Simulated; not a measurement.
# Ce2Cu2Sn2, PBE: a self-consistent calculation at fixed positions

Program: an electronic-structure code (development build), plane waves with its own PAW datasets. The cell is a known structure type with other elements put in, at an estimated volume. It was generated, and needn't be a real material.

## Input

Lengths are in Å, energies in eV and positions fractional. Keys for the starting density, mixing and convergence are left out.

```yaml
crystal:
  lattice:
    - [2.406471, 4.168128, 0.0]
    - [-2.406471, 4.168128, 0.0]
    - [0.0, 0.0, 7.739634]
  atoms:
    - { symbol: Ce, position: [0.0, 0.0, 0.25] }
    - { symbol: Ce, position: [0.0, 0.0, 0.75] }
    - { symbol: Cu, position: [0.3333, 0.3334, 0.0619] }
    - { symbol: Cu, position: [0.6666, 0.6667, 0.5619] }
    - { symbol: Sn, position: [0.3333, 0.3334, 0.4778] }
    - { symbol: Sn, position: [0.6666, 0.6667, 0.9778] }
kpoints:
  mp_grid: { grid: [4, 4, 3], shift: [0.0, 0.0, 0.0] }
magnetization:
  spin_polarized: false
scf:
  occupations: { method: fermi_dirac }
  lower_state_search: "off"
hamiltonian:
  pseudopotentials: { kind: paw }
  xc: pbe
basis:
  ecutwfc: 420
```

## Result

- Free energy: -38452.5994 eV per cell, -6408.7666 eV per atom (its zero depends on the PAW datasets)
- Energy extrapolated to zero smearing: -38452.3141 eV per cell
- Valence electrons: 90
- k-points at the start of the run: 17
- Spin: not polarised

Electrons near each atom are the smooth valence density's integral over a sphere (radii in Å: Ce 1.40, Cu 1.40, Sn 1.40). The spheres may overlap, only waves up to 11 Å⁻¹ are summed, and the values aren't ionic charges.

| Atom | Electrons |
|---|---|
| Ce 1 | 9.30 |
| Ce 2 | 9.30 |
| Cu 3 | 18.33 |
| Cu 4 | 18.33 |
| Sn 5 | 12.28 |
| Sn 6 | 12.28 |

Long-wave Fourier components of the smooth valence density, as its integral over the cell times exp(-iG·r), in electrons:

| h k l | d, Å | Re | Im |
|---|---|---|---|
| 0 1 0 | 4.168 | -12.8 | 0.01 |
| 1 0 0 | 4.168 | -12.8 | -0.01 |
| 1 1 0 | 4.168 | -12.8 | 0.00 |
| 0 0 2 | 3.870 | 28.9 | -17.1 |
| 0 1 1 | 3.670 | -12.7 | -8.91 |
| 0 1 -1 | 3.670 | 12.7 | -8.92 |
| 1 0 1 | 3.670 | -12.7 | -8.92 |
| 1 0 -1 | 3.670 | 12.7 | -8.91 |
| 1 1 1 | 3.670 | 12.7 | 8.92 |
| 1 1 -1 | 3.670 | -12.7 | 8.92 |
| 0 1 2 | 2.836 | -25.7 | 7.79 |
| 0 1 -2 | 2.836 | -25.7 | -7.78 |
| 1 0 2 | 2.836 | -25.7 | 7.78 |
| 1 0 -2 | 2.836 | -25.7 | -7.79 |

This state isn't known to be the ground state.
